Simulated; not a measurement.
# O6Ba2MoMn, a composed functional: a self-consistent calculation at fixed positions

Program: an electronic-structure code (development build), plane waves with its own PAW datasets. The cell is strained, with displaced atoms. It was generated, and needn't be a real material.

## Input

Lengths are in Å, energies in eV and positions fractional. Keys for the starting density, mixing and convergence are left out.

```yaml
crystal:
  lattice:
    - [-0.008607, 3.812845, 4.132855]
    - [4.333834, -0.207631, 4.331879]
    - [4.203096, 3.88113, -0.076892]
  atoms:
    - { symbol: O, position: [0.746381, 0.257014, 0.243236] }
    - { symbol: O, position: [0.281198, 0.753859, 0.26989] }
    - { symbol: O, position: [0.24644, 0.764429, 0.725389] }
    - { symbol: O, position: [0.733501, 0.287509, 0.708572] }
    - { symbol: O, position: [0.3, 0.222878, 0.707912] }
    - { symbol: O, position: [0.738229, 0.744435, 0.245308] }
    - { symbol: Ba, position: [0.221769, 0.270301, 0.256852] }
    - { symbol: Ba, position: [0.746104, 0.745469, 0.752845] }
    - { symbol: Mo, position: [0.511519, 0.506721, 0.492328] }
    - { symbol: Mn, position: [0.976279, 0.973617, 0.030222] }
kpoints:
  mp_grid: { grid: [4, 4, 4], shift: [0.0, 0.0, 0.5] }
magnetization:
  spin_polarized: false
scf:
  occupations: { method: fermi_dirac, width: 0.0616 }
  lower_state_search: "off"
hamiltonian:
  pseudopotentials: { kind: paw }
  xc:
    exchange: { pbe: { weight: 1.0, kappa: 0.488, mu: 0.1467 } }
    correlation: pbesol
basis:
  ecutwfc: 420
```

## Result

- Free energy: -23923.6626 eV per cell, -2392.3663 eV per atom (its zero depends on the PAW datasets)
- Energy extrapolated to zero smearing: -23923.6099 eV per cell
- Valence electrons: 85
- k-points at the start of the run: 32
- Spin: not polarised

Electrons near each atom are the smooth valence density's integral over a sphere (radii in Å: O 0.95, Ba 1.40, Mo 1.40, Mn 1.40). The spheres may overlap, only waves up to 11 Å⁻¹ are summed, and the values aren't ionic charges.

| Atom | Electrons |
|---|---|
| O 1 | 5.58 |
| O 2 | 5.71 |
| O 3 | 5.57 |
| O 4 | 5.77 |
| O 5 | 5.55 |
| O 6 | 5.65 |
| Ba 7 | 7.38 |
| Ba 8 | 7.37 |
| Mo 9 | 13.77 |
| Mn 10 | 14.29 |

Long-wave Fourier components of the smooth valence density, as its integral over the cell times exp(-iG·r), in electrons:

| h k l | d, Å | Re | Im |
|---|---|---|---|
| 0 1 0 | 5.008 | 0.70 | 2.77 |
| 0 0 1 | 4.807 | -2.25 | -3.25 |
| 1 0 0 | 4.698 | -0.75 | 2.95 |
| 1 1 1 | 4.675 | -0.72 | 2.40 |
| 0 1 1 | 4.270 | 20.8 | 2.26 |
| 1 1 0 | 4.262 | 20.5 | -0.07 |
| 1 0 1 | 3.943 | 21.8 | -0.14 |
| 1 2 1 | 3.058 | 15.4 | -2.13 |
| 0 1 -1 | 2.995 | 15.4 | 3.40 |
| 1 0 -1 | 2.977 | 15.4 | 5.35 |
| 1 -1 0 | 2.945 | 15.0 | -2.84 |
| 1 1 2 | 2.851 | 15.2 | 0.50 |
| 2 1 1 | 2.803 | 14.7 | 4.24 |
| 1 2 0 | 2.630 | 2.71 | 5.63 |

This state isn't known to be the ground state.
